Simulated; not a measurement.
# H2Al2Sr, a composed functional: a self-consistent calculation at fixed positions

Program: an electronic-structure code (development build), plane waves with its own PAW datasets. The cell is strained, with displaced atoms. It was generated, and needn't be a real material.

## Input

Lengths are in Å, energies in eV and positions fractional. Keys for the starting density, mixing and convergence are left out.

```yaml
crystal:
  lattice:
    - [2.284873, 3.838509, -0.090891]
    - [-2.085439, 3.723366, -0.073477]
    - [-0.018169, -0.09901, 4.737974]
  atoms:
    - { symbol: H, position: [0.332157, 0.334237, 0.095746] }
    - { symbol: H, position: [0.656802, 0.674917, 0.89779] }
    - { symbol: Al, position: [0.330433, 0.336025, 0.460474] }
    - { symbol: Al, position: [0.667763, 0.668433, 0.55554] }
    - { symbol: Sr, position: [0.003349, 0.998257, 0.997568] }
kpoints:
  mp_grid: { grid: [5, 5, 4], shift: [0.5, 0.5, 0.0] }
magnetization:
  spin_polarized: false
scf:
  occupations: { method: fermi_dirac }
  lower_state_search: "off"
hamiltonian:
  pseudopotentials: { kind: paw }
  xc: { exchange: pbe, correlation: pbe }
basis:
  ecutwfc: 420
```

## Result

- Free energy: -4652.2823 eV per cell, -930.4565 eV per atom (its zero depends on the PAW datasets)
- Energy extrapolated to zero smearing: -4652.2757 eV per cell
- Valence electrons: 18
- k-points at the start of the run: 51
- Spin: not polarised

Electrons near each atom are the smooth valence density's integral over a sphere (radii in Å: H 0.66, Al 1.40, Sr 1.40). The spheres may overlap, only waves up to 11 Å⁻¹ are summed, and the values aren't ionic charges.

| Atom | Electrons |
|---|---|
| H 1 | 0.67 |
| H 2 | 0.70 |
| Al 3 | 2.28 |
| Al 4 | 2.36 |
| Sr 5 | 8.06 |

Long-wave Fourier components of the smooth valence density, as its integral over the cell times exp(-iG·r), in electrons:

| h k l | d, Å | Re | Im |
|---|---|---|---|
| 0 0 1 | 4.735 | 5.20 | 0.30 |
| 1 0 0 | 3.868 | 3.97 | -0.16 |
| 1 1 0 | 3.775 | 3.93 | -0.06 |
| 0 1 0 | 3.696 | 3.93 | 0.11 |
| 1 0 -1 | 3.036 | 5.63 | -0.12 |
| 1 1 -1 | 3.014 | 3.54 | -0.08 |
| 1 0 1 | 2.957 | 3.39 | -0.11 |
| 0 1 -1 | 2.936 | 5.36 | 0.00 |
| 1 1 1 | 2.892 | 5.18 | -0.02 |
| 0 1 1 | 2.892 | 3.29 | 0.11 |
| 0 0 2 | 2.367 | 3.92 | 0.09 |
| 2 1 0 | 2.231 | 3.92 | -0.04 |
| 1 -1 0 | 2.183 | 3.70 | -0.02 |
| 1 2 0 | 2.132 | 3.49 | -0.02 |

This state isn't known to be the ground state.
